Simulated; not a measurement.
# Sm2Ru5Ga9, PBE: a self-consistent calculation at fixed positions

Program: an electronic-structure code (development build), plane waves with its own PAW datasets. The cell is disordered. It was generated, and needn't be a real material.

## Input

Lengths are in Å, energies in eV and positions fractional. Keys for the starting density, mixing and convergence are left out.

```yaml
crystal:
  lattice:
    - [6.685498, 0.980213, -0.713181]
    - [-1.373374, 6.117878, 0.849385]
    - [0.397322, -0.248986, 6.238482]
  atoms:
    - { symbol: Sm, position: [0.444717, 0.991054, 0.308301] }
    - { symbol: Sm, position: [0.839388, 0.308103, 0.403248] }
    - { symbol: Ru, position: [0.351693, 0.777236, 0.731554] }
    - { symbol: Ru, position: [0.463235, 0.526677, 0.378596] }
    - { symbol: Ru, position: [0.226907, 0.338912, 0.097163] }
    - { symbol: Ru, position: [0.717334, 0.95096, 0.722982] }
    - { symbol: Ru, position: [0.897964, 0.297064, 0.869921] }
    - { symbol: Ga, position: [0.994217, 0.662674, 0.710769] }
    - { symbol: Ga, position: [0.114222, 0.054277, 0.624473] }
    - { symbol: Ga, position: [0.655624, 0.55462, 0.724255] }
    - { symbol: Ga, position: [0.909036, 0.986186, 0.139895] }
    - { symbol: Ga, position: [0.592979, 0.714776, 0.038395] }
    - { symbol: Ga, position: [0.940562, 0.627844, 0.080983] }
    - { symbol: Ga, position: [0.275504, 0.386574, 0.70106] }
    - { symbol: Ga, position: [0.584967, 0.342125, 0.040131] }
    - { symbol: Ga, position: [0.783447, 0.745312, 0.414345] }
kpoints:
  mp_grid: { grid: [3, 3, 3], shift: [0.5, 0.0, 0.0] }
magnetization:
  spin_polarized: false
scf:
  occupations: { method: fermi_dirac }
  lower_state_search: "off"
hamiltonian:
  pseudopotentials: { kind: paw }
  xc: pbe
basis:
  ecutwfc: 420
```

## Result

- Free energy: -79917.0481 eV per cell, -4994.8155 eV per atom (its zero depends on the PAW datasets)
- Energy extrapolated to zero smearing: -79916.2622 eV per cell
- Valence electrons: 229
- k-points at the start of the run: 14
- Spin: not polarised

Electrons near each atom are the smooth valence density's integral over a sphere (radii in Å: Sm 1.40, Ru 1.40, Ga 1.40). The spheres may overlap, only waves up to 11 Å⁻¹ are summed, and the values aren't ionic charges.

| Atom | Electrons |
|---|---|
| Sm 1 | 13.83 |
| Sm 2 | 13.97 |
| Ru 3 | 15.31 |
| Ru 4 | 15.34 |
| Ru 5 | 15.14 |
| Ru 6 | 15.29 |
| Ru 7 | 15.50 |
| Ga 8 | 12.69 |
| Ga 9 | 12.24 |
| Ga 10 | 12.94 |
| Ga 11 | 12.34 |
| Ga 12 | 12.74 |
| Ga 13 | 12.45 |
| Ga 14 | 12.39 |
| Ga 15 | 12.61 |
| Ga 16 | 12.80 |

Long-wave Fourier components of the smooth valence density, as its integral over the cell times exp(-iG·r), in electrons:

| h k l | d, Å | Re | Im |
|---|---|---|---|
| 1 0 0 | 6.762 | -1.84 | 26.4 |
| 0 1 0 | 6.284 | -21.8 | 8.37 |
| 0 0 1 | 6.230 | 4.81 | 16.0 |
| 1 -1 0 | 4.811 | 24.4 | 14.7 |
| 1 0 -1 | 4.679 | -0.26 | -6.59 |
| 0 1 1 | 4.607 | -22.1 | -13.9 |
| 1 0 1 | 4.491 | 11.3 | 16.8 |
| 1 1 0 | 4.420 | -5.59 | -12.0 |
| 0 1 -1 | 4.261 | -0.67 | -6.99 |
| 1 -1 -1 | 3.982 | 6.69 | 10.0 |
| 1 -1 1 | 3.654 | -9.10 | -5.43 |
| 1 1 1 | 3.654 | 1.11 | 13.8 |
| 1 1 -1 | 3.559 | -12.5 | 1.78 |
| 2 0 0 | 3.381 | 1.51 | 20.0 |

This state isn't known to be the ground state.
